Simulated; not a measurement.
# AgNO2, PBEsol: a self-consistent calculation at fixed positions

Program: an electronic-structure code (development build), plane waves with its own PAW datasets. The cell is a known structure type with other elements put in, at an estimated volume. It was generated, and needn't be a real material.

## Input

Lengths are in Å, energies in eV and positions fractional. Keys for the starting density, mixing and convergence are left out.

```yaml
crystal:
  lattice:
    - [3.051939, 0.0, 0.0]
    - [-1.525969, 2.643058, 0.0]
    - [-1.525969, 0.881016, 5.495055]
  atoms:
    - { symbol: Ag, position: [0.0, 0.0, 0.0] }
    - { symbol: "N", position: [0.5, 0.5, 0.5] }
    - { symbol: O, position: [0.1091, 0.8909, 0.3273] }
    - { symbol: O, position: [0.8909, 0.1091, 0.6727] }
kpoints:
  mp_grid: { grid: [7, 7, 4], shift: [0.5, 0.5, 0.5] }
magnetization:
  spin_polarized: false
scf:
  occupations: { method: fermi_dirac, width: 0.0721 }
  lower_state_search: "off"
hamiltonian:
  pseudopotentials: { kind: paw }
  xc: pbesol
basis:
  ecutwfc: 420
```

## Result

- Free energy: -9011.4613 eV per cell, -2252.8653 eV per atom (its zero depends on the PAW datasets)
- Energy extrapolated to zero smearing: -9011.4501 eV per cell
- Valence electrons: 36
- k-points at the start of the run: 56
- Spin: not polarised

Electrons near each atom are the smooth valence density's integral over a sphere (radii in Å: Ag 1.40, N 1.02, O 0.95). The spheres may overlap, only waves up to 11 Å⁻¹ are summed, and the values aren't ionic charges.

| Atom | Electrons |
|---|---|
| Ag 1 | 18.92 |
| N 2 | 4.10 |
| O 3 | 5.52 |
| O 4 | 5.52 |

Long-wave Fourier components of the smooth valence density, as the integral over the cell of the density times exp(-iG·r), in electrons:

| h k l | d, Å | Re | Im |
|---|---|---|---|
| 0 0 1 | 5.495 | 7.14 | 0.00 |
| 0 0 2 | 2.748 | 10.0 | 0.00 |
| 1 -1 -1 | 2.610 | 14.5 | 0.00 |
| 0 1 0 | 2.610 | 14.5 | 0.00 |
| 1 0 0 | 2.610 | 14.5 | 0.00 |
| 0 1 1 | 2.517 | 14.9 | 0.00 |
| 1 0 -1 | 2.517 | 14.9 | 0.00 |
| 1 -1 0 | 2.517 | 14.9 | 0.00 |
| 1 0 1 | 2.225 | 5.56 | 0.00 |
| 1 -1 -2 | 2.225 | 5.55 | 0.00 |
| 0 1 -1 | 2.225 | 5.56 | 0.00 |
| 0 1 2 | 2.062 | 0.93 | 0.00 |
| 1 0 -2 | 2.062 | 0.93 | 0.00 |
| 1 -1 1 | 2.062 | 0.93 | 0.00 |

This state isn't known to be the ground state.
